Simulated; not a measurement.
# P3Ti2Cu, r2SCAN: a self-consistent calculation at fixed positions

Program: an electronic-structure code (development build), plane waves with its own PAW datasets. The cell is a known structure type with other elements put in, then strained and with its atoms displaced. It was generated, and needn't be a real material.

## Input

Lengths are in Å, energies in eV and positions fractional. Keys for the starting density, mixing and convergence are left out.

```yaml
crystal:
  lattice:
    - [3.57316, 0.004508, -0.013866]
    - [0.004508, 3.56429, -0.005261]
    - [-0.030548, -0.01159, 7.857733]
  atoms:
    - { symbol: P, position: [0.996497, 0.505627, 0.37858] }
    - { symbol: P, position: [0.512949, 0.992828, 0.611076] }
    - { symbol: Ti, position: [0.01498, 0.501654, 0.729379] }
    - { symbol: Ti, position: [0.508279, 0.984517, 0.265571] }
    - { symbol: P, position: [0.501783, 0.514459, 0.99291] }
    - { symbol: Cu, position: [0.023731, 0.007984, 0.001264] }
kpoints:
  mp_grid: { grid: [5, 5, 3], shift: [0.5, 0.0, 0.0] }
magnetization:
  spin_polarized: false
scf:
  occupations: { method: fermi_dirac }
  lower_state_search: "off"
hamiltonian:
  pseudopotentials: { kind: paw }
  xc: r2scan
basis:
  ecutwfc: 500
```

## Result

- Free energy: -13920.9911 eV per cell, -2320.1652 eV per atom (its zero depends on the PAW datasets)
- Energy extrapolated to zero smearing: -13920.9330 eV per cell
- Valence electrons: 58
- k-points at the start of the run: 38
- Spin: not polarised

Electrons near each atom are the smooth valence density's integral over a sphere (radii in Å: P 1.39, Ti 1.40, Cu 1.40). The spheres may overlap, only waves up to 11 Å⁻¹ are summed, and the values aren't ionic charges.

| Atom | Electrons |
|---|---|
| P 1 | 4.42 |
| P 2 | 4.42 |
| Ti 3 | 10.69 |
| Ti 4 | 10.73 |
| P 5 | 4.56 |
| Cu 6 | 18.62 |

Long-wave Fourier components of the smooth valence density, as its integral over the cell times exp(-iG·r), in electrons:

| h k l | d, Å | Re | Im |
|---|---|---|---|
| 0 0 1 | 7.857 | 13.5 | -0.20 |
| 0 0 2 | 3.929 | 2.54 | -0.50 |
| 1 0 0 | 3.573 | 12.9 | -2.39 |
| 0 1 0 | 3.564 | 13.1 | 0.54 |
| 1 0 -1 | 3.262 | 11.6 | -14.5 |
| 0 1 -1 | 3.249 | 12.5 | 11.8 |
| 1 0 1 | 3.243 | 13.7 | 9.83 |
| 0 1 1 | 3.242 | 13.8 | -13.4 |
| 1 0 -2 | 2.654 | 12.4 | -1.04 |
| 0 1 -2 | 2.644 | 12.6 | -1.34 |
| 0 1 2 | 2.636 | 12.4 | -1.17 |
| 1 0 2 | 2.633 | 12.0 | -2.52 |
| 0 0 3 | 2.619 | 20.7 | 0.19 |
| 1 1 0 | 2.527 | -0.34 | -2.34 |

This state isn't known to be the ground state.
